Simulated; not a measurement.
# As4, r2SCAN: a self-consistent calculation at fixed positions

Program: an electronic-structure code (development build), plane waves with its own PAW datasets. The cell matches entry 9013006 of the Crystallography Open Database, at 1.045 times its volume per atom.

## Input

Lengths are in Å, energies in eV and positions fractional. Keys for the starting density, mixing and convergence are left out.

```yaml
crystal:
  lattice:
    - [-1.85221877, 0.0, 5.58202917]
    - [0.0, -4.53666734, 0.0]
    - [1.85221877, 0.0, 5.58202917]
  atoms:
    - { symbol: As, position: [0.11, 0.94, 0.11] }
    - { symbol: As, position: [0.61, 0.56, 0.61] }
    - { symbol: As, position: [0.89, 0.06, 0.89] }
    - { symbol: As, position: [0.39, 0.44, 0.39] }
kpoints:
  mp_grid: { grid: [5, 4, 5], shift: [0.0, 0.0, 0.0] }
magnetization:
  spin_polarized: false
scf:
  occupations: { method: gaussian, width: 0.0181 }
  lower_state_search: "off"
hamiltonian:
  pseudopotentials: { kind: paw }
  xc: r2scan
basis:
  ecutwfc: 500
```

## Result

- Free energy: -19458.2537 eV per cell, -4864.5634 eV per atom (its zero depends on the PAW datasets)
- Energy extrapolated to zero smearing: -19458.2537 eV per cell
- Valence electrons: 60
- k-points at the start of the run: 27
- Spin: not polarised

Electrons near each atom are the smooth valence density's integral over a sphere (radii in Å: As 1.40). The spheres may overlap, only waves up to 11 Å⁻¹ are summed, and the values aren't ionic charges.

| Atom | Electrons |
|---|---|
| As 1 | 13.98 |
| As 2 | 13.98 |
| As 3 | 13.98 |
| As 4 | 13.98 |

Long-wave Fourier components of the smooth valence density, as its integral over the cell times exp(-iG·r), in electrons:

| h k l | d, Å | Re | Im |
|---|---|---|---|
| 1 0 1 | 5.582 | 9.75 | 0.00 |
| 1 1 1 | 3.521 | 15.9 | 0.00 |
| 1 -1 1 | 3.521 | -15.9 | 0.00 |
| 2 0 2 | 2.791 | -35.4 | 0.00 |
| 0 1 1 | 2.779 | 27.3 | 0.00 |
| 0 1 -1 | 2.779 | 27.3 | 0.00 |
| 1 1 0 | 2.779 | 27.3 | 0.00 |
| 1 -1 0 | 2.779 | 27.3 | 0.00 |
| 2 1 2 | 2.377 | 4.71 | 0.00 |
| 2 -1 2 | 2.377 | -4.71 | 0.00 |
| 1 1 2 | 2.272 | -14.5 | 0.00 |
| 1 -1 2 | 2.272 | -14.5 | 0.00 |
| 2 1 1 | 2.272 | -14.5 | 0.00 |
| 2 -1 1 | 2.272 | -14.5 | 0.00 |

This state isn't known to be the ground state.
